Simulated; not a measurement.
# Ta2Cu2N4, PBEsol: a self-consistent calculation at fixed positions

Program: an electronic-structure code (development build), plane waves with its own PAW datasets. The cell is a slab in vacuum. It was generated, and needn't be a real material.

## Input

Lengths are in Å, energies in eV and positions fractional. Keys for the starting density, mixing and convergence are left out.

```yaml
crystal:
  lattice:
    - [7.43169, 0.0, 0.0]
    - [0.74593, 3.113914, 0.0]
    - [0.0, 0.0, 20.49839851]
  atoms:
    - { symbol: Ta, position: [0.437752, 0.392394, 0.42435715] }
    - { symbol: Ta, position: [0.223216, 0.954851, 0.53030875] }
    - { symbol: Cu, position: [0.812665, 0.6929, 0.47578162], spin: 1.0 }
    - { symbol: Cu, position: [0.599437, 0.241665, 0.58533346], spin: 1.0 }
    - { symbol: "N", position: [0.262006, 0.958426, 0.43971027] }
    - { symbol: "N", position: [0.049809, 0.570502, 0.53701239] }
    - { symbol: "N", position: [0.597797, 0.83065, 0.41466654] }
    - { symbol: "N", position: [0.369818, 0.395051, 0.51378324] }
kpoints:
  mp_grid: { grid: [3, 6, 1], shift: [0.0, 0.0, 0.0] }
magnetization:
  spin_polarized: true
scf:
  occupations: { method: fermi_dirac }
hamiltonian:
  pseudopotentials: { kind: paw }
  xc: pbesol
efield:
  axis: 3
  dipole_correction: true
basis:
  ecutwfc: 420
```

## Result

- Free energy: -34300.8317 eV per cell, -4287.6040 eV per atom (its zero depends on the PAW datasets)
- Energy extrapolated to zero smearing: -34300.7874 eV per cell
- Valence electrons: 84
- k-points at the start of the run: 10
- Spin: collinear, with every site's spin moment under 0.01 μB

Electrons near each atom are the smooth valence density's integral over a sphere (radii in Å: Ta 1.40, Cu 1.40, N 1.02). The spheres may overlap, only waves up to 11 Å⁻¹ are summed, and the values aren't ionic charges.

| Atom | Electrons |
|---|---|
| Ta 1 | 11.99 |
| Ta 2 | 12.19 |
| Cu 3 | 18.32 |
| Cu 4 | 18.01 |
| N 5 | 5.09 |
| N 6 | 4.84 |
| N 7 | 4.97 |
| N 8 | 5.26 |

Long-wave Fourier components of the smooth valence density, as the integral over the cell of the density times exp(-iG·r), in electrons:

| h k l | d, Å | Re | Im |
|---|---|---|---|
| 0 0 1 | 20.498 | -77.5 | 0.54 |
| 0 0 2 | 10.249 | 59.8 | -0.72 |
| 1 0 0 | 7.227 | -19.0 | 5.04 |
| 0 0 3 | 6.833 | -36.3 | 0.22 |
| 1 0 1 | 6.816 | 12.9 | -4.72 |
| 1 0 -1 | 6.816 | 17.7 | -3.51 |
| 1 0 2 | 5.906 | -2.49 | 2.73 |
| 1 0 -2 | 5.906 | -8.79 | 0.74 |
| 0 0 4 | 5.125 | 13.5 | 1.09 |
| 1 0 3 | 4.965 | -7.98 | 0.12 |
| 1 0 -3 | 4.965 | -5.28 | 2.12 |
| 1 0 4 | 4.180 | 14.3 | -2.78 |
| 1 0 -4 | 4.180 | 20.5 | -3.84 |
| 0 0 5 | 4.100 | 3.62 | -3.14 |

This state isn't known to be the ground state.
